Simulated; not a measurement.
# PbSnCu2S4, a composed functional: a self-consistent calculation at fixed positions

Program: an electronic-structure code (development build), plane waves with its own PAW datasets. The cell is a known structure type with other elements put in, then strained and with its atoms displaced. It was generated, and needn't be a real material.

## Input

Lengths are in Å, energies in eV and positions fractional. Keys for the starting density, mixing and convergence are left out.

```yaml
crystal:
  lattice:
    - [-0.131178, 5.760235, -0.020859]
    - [5.859706, -0.131178, 0.073427]
    - [2.792808, 2.834828, -5.578766]
  atoms:
    - { symbol: Pb, position: [0.0309, 0.975527, 0.011859] }
    - { symbol: Sn, position: [0.541732, 0.552901, 0.95096] }
    - { symbol: Cu, position: [0.27401, 0.778526, 0.485084] }
    - { symbol: Cu, position: [0.784741, 0.276101, 0.490211] }
    - { symbol: S, position: [0.585046, 0.617823, 0.266926] }
    - { symbol: S, position: [0.419586, 0.869404, 0.74225] }
    - { symbol: S, position: [0.086932, 0.126456, 0.290174] }
    - { symbol: S, position: [0.915735, 0.436509, 0.628452] }
kpoints:
  mp_grid: { grid: [4, 4, 3], shift: [0.0, 0.0, 0.0] }
magnetization:
  spin_polarized: false
scf:
  occupations: { method: tetrahedron }
  lower_state_search: "off"
hamiltonian:
  pseudopotentials: { kind: paw }
  xc: { exchange: rpw86, correlation: pbe }
basis:
  ecutwfc: 420
```

## Result

- Free energy: -35036.3855 eV per cell, -4379.5482 eV per atom (its zero depends on the PAW datasets)
- Valence electrons: 90
- k-points at the start of the run: 26
- Spin: not polarised

Electrons near each atom are the smooth valence density's integral over a sphere (radii in Å: Pb 1.40, Sn 1.40, Cu 1.40, S 1.32). The spheres may overlap, only waves up to 11 Å⁻¹ are summed, and the values aren't ionic charges.

| Atom | Electrons |
|---|---|
| Pb 1 | 12.03 |
| Sn 2 | 12.33 |
| Cu 3 | 18.42 |
| Cu 4 | 19.07 |
| S 5 | 5.38 |
| S 6 | 5.56 |
| S 7 | 5.39 |
| S 8 | 5.69 |

Long-wave Fourier components of the smooth valence density, as its integral over the cell times exp(-iG·r), in electrons:

| h k l | d, Å | Re | Im |
|---|---|---|---|
| 0 0 1 | 5.604 | -17.7 | -1.17 |
| 0 1 0 | 5.243 | -0.82 | 6.64 |
| 0 1 1 | 5.136 | 0.20 | 2.90 |
| 1 0 1 | 5.133 | -4.93 | -5.28 |
| 1 0 0 | 5.107 | 1.00 | 0.65 |
| 1 -1 0 | 4.200 | -13.3 | 0.35 |
| 1 1 1 | 4.015 | -12.1 | 4.14 |
| 1 -1 1 | 3.398 | 48.3 | -9.60 |
| 1 -1 -1 | 3.325 | 47.2 | 4.15 |
| 1 1 0 | 3.283 | 42.7 | -27.1 |
| 1 1 2 | 3.244 | 44.5 | 3.52 |
| 0 1 -1 | 3.186 | 3.12 | 7.76 |
| 1 0 2 | 3.143 | 5.90 | -5.97 |
| 1 0 -1 | 3.124 | -2.10 | 3.64 |

This state isn't known to be the ground state.
